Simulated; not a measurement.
# Pd2EuTl4, a composed functional: a self-consistent calculation at fixed positions

Program: an electronic-structure code (development build), plane waves with its own PAW datasets. The cell is a crystal's, with a point defect. It was generated, and needn't be a real material.

## Input

Lengths are in Å, energies in eV and positions fractional. Keys for the starting density, mixing and convergence are left out.

```yaml
crystal:
  lattice:
    - [4.475426, 0.020648, 0.013583]
    - [2.212805, -5.499499, -7.8e-05]
    - [-0.024687, -0.01035, -8.277631]
  atoms:
    - { symbol: Pd, position: [0.29069, 0.436547, 0.730159] }
    - { symbol: Pd, position: [0.732739, 0.563782, 0.24753] }
    - { symbol: Eu, position: [0.396015, 0.132016, 0.249011] }
    - { symbol: Tl, position: [0.153865, 0.717239, 0.45819] }
    - { symbol: Tl, position: [0.851086, 0.295282, 0.950659] }
    - { symbol: Tl, position: [0.832484, 0.297078, 0.552447] }
    - { symbol: Tl, position: [0.110929, 0.731798, 0.040368] }
kpoints:
  mp_grid: { grid: [4, 3, 2], shift: [0.5, 0.5, 0.5] }
magnetization:
  spin_polarized: false
scf:
  occupations: { method: gaussian, width: 0.014 }
  lower_state_search: standard
hamiltonian:
  pseudopotentials: { kind: paw }
  xc: { exchange: r2scan, correlation: pbe }
basis:
  ecutwfc: 500
```

## Result

- Free energy: -68570.2231 eV per cell, -9795.7462 eV per atom (its zero depends on the PAW datasets)
- Energy extrapolated to zero smearing: -68570.2221 eV per cell
- Valence electrons: 105
- k-points at the start of the run: 12
- Spin: not polarised

Electrons near each atom are the smooth valence density's integral over a sphere (radii in Å: Pd 1.40, Eu 1.40, Tl 1.40). The spheres may overlap, only waves up to 11 Å⁻¹ are summed, and the values aren't ionic charges.

| Atom | Electrons |
|---|---|
| Pd 1 | 17.22 |
| Pd 2 | 17.29 |
| Eu 3 | 14.63 |
| Tl 4 | 11.29 |
| Tl 5 | 11.28 |
| Tl 6 | 11.31 |
| Tl 7 | 11.26 |

Long-wave Fourier components of the smooth valence density, as its integral over the cell times exp(-iG·r), in electrons:

| h k l | d, Å | Re | Im |
|---|---|---|---|
| 0 0 1 | 8.277 | -1.66 | -14.1 |
| 0 1 0 | 5.510 | -29.1 | -9.50 |
| 0 1 1 | 4.592 | 15.3 | -8.58 |
| 0 1 -1 | 4.581 | -10.3 | 10.2 |
| 1 0 0 | 4.160 | 7.37 | -5.05 |
| 0 0 2 | 4.139 | -9.82 | -4.27 |
| 1 1 0 | 4.133 | 5.03 | 2.83 |
| 1 0 -1 | 3.726 | -9.15 | -4.12 |
| 1 0 1 | 3.707 | 14.7 | 9.68 |
| 1 1 -1 | 3.705 | 15.2 | -15.3 |
| 1 1 1 | 3.691 | -18.4 | 12.2 |
| 0 1 2 | 3.313 | 8.72 | 11.7 |
| 0 1 -2 | 3.305 | 11.6 | 5.83 |
| 1 0 -2 | 2.943 | 26.7 | 4.99 |

This state isn't known to be the ground state.
